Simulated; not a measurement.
# Ba2Zn2F8, r2SCAN: a self-consistent calculation at fixed positions

Program: an electronic-structure code (development build), plane waves with its own PAW datasets. The cell is strained, with displaced atoms. It was generated, and needn't be a real material.

## Input

Lengths are in Å, energies in eV and positions fractional. Keys for the starting density, mixing and convergence are left out.

```yaml
crystal:
  lattice:
    - [4.269143, -0.118097, -0.123089]
    - [2.339273, -7.448893, -0.007865]
    - [0.171242, 0.043084, -5.911058]
  atoms:
    - { symbol: Ba, position: [0.839516, 0.301639, 0.542781] }
    - { symbol: Ba, position: [0.142955, 0.709116, 0.030384] }
    - { symbol: Zn, position: [0.416592, 0.182282, 0.998643] }
    - { symbol: Zn, position: [0.588171, 0.818478, 0.500671] }
    - { symbol: F, position: [0.307096, 0.395492, 0.796003] }
    - { symbol: F, position: [0.690152, 0.604064, 0.302361] }
    - { symbol: F, position: [0.338126, 0.338532, 0.267077] }
    - { symbol: F, position: [0.67169, 0.669122, 0.7757] }
    - { symbol: F, position: [0.480342, 0.057082, 0.673714] }
    - { symbol: F, position: [0.541338, 0.938728, 0.171718] }
    - { symbol: F, position: [0.924682, 0.156832, 0.999758] }
    - { symbol: F, position: [0.084818, 0.838763, 0.489875] }
kpoints:
  mp_grid: { grid: [5, 3, 3], shift: [0.0, 0.5, 0.0] }
magnetization:
  spin_polarized: false
scf:
  occupations: { method: fermi_dirac }
  lower_state_search: "off"
hamiltonian:
  pseudopotentials: { kind: paw }
  xc: r2scan
basis:
  ecutwfc: 500
```

## Result

- Free energy: -25075.6766 eV per cell, -2089.6397 eV per atom (its zero depends on the PAW datasets)
- Energy extrapolated to zero smearing: -25075.6766 eV per cell
- Valence electrons: 100
- k-points at the start of the run: 23
- Spin: not polarised

Electrons near each atom are the smooth valence density's integral over a sphere (radii in Å: Ba 1.40, Zn 1.40, F 0.96). The spheres may overlap, only waves up to 11 Å⁻¹ are summed, and the values aren't ionic charges.

| Atom | Electrons |
|---|---|
| Ba 1 | 7.31 |
| Ba 2 | 7.32 |
| Zn 3 | 11.43 |
| Zn 4 | 11.47 |
| F 5 | 6.76 |
| F 6 | 6.75 |
| F 7 | 6.75 |
| F 8 | 6.75 |
| F 9 | 6.74 |
| F 10 | 6.74 |
| F 11 | 6.72 |
| F 12 | 6.72 |

Long-wave Fourier components of the smooth valence density, as its integral over the cell times exp(-iG·r), in electrons:

| h k l | d, Å | Re | Im |
|---|---|---|---|
| 0 1 0 | 7.381 | 6.89 | 0.56 |
| 0 0 1 | 5.903 | 0.32 | 0.30 |
| 0 1 -1 | 4.649 | -3.08 | -16.4 |
| 0 1 1 | 4.572 | 4.16 | -16.5 |
| 1 1 0 | 4.154 | -20.2 | 1.23 |
| 1 0 0 | 4.032 | -22.2 | 1.24 |
| 0 2 0 | 3.690 | -18.8 | 0.98 |
| 1 1 1 | 3.484 | -1.09 | 11.5 |
| 1 0 1 | 3.427 | 1.03 | -11.2 |
| 1 1 -1 | 3.317 | 0.53 | 12.5 |
| 1 2 0 | 3.313 | 7.55 | -0.36 |
| 1 0 -1 | 3.240 | -0.23 | -10.4 |
| 0 2 -1 | 3.153 | -6.06 | -21.3 |
| 1 -1 0 | 3.135 | 7.16 | 0.10 |

This state isn't known to be the ground state.
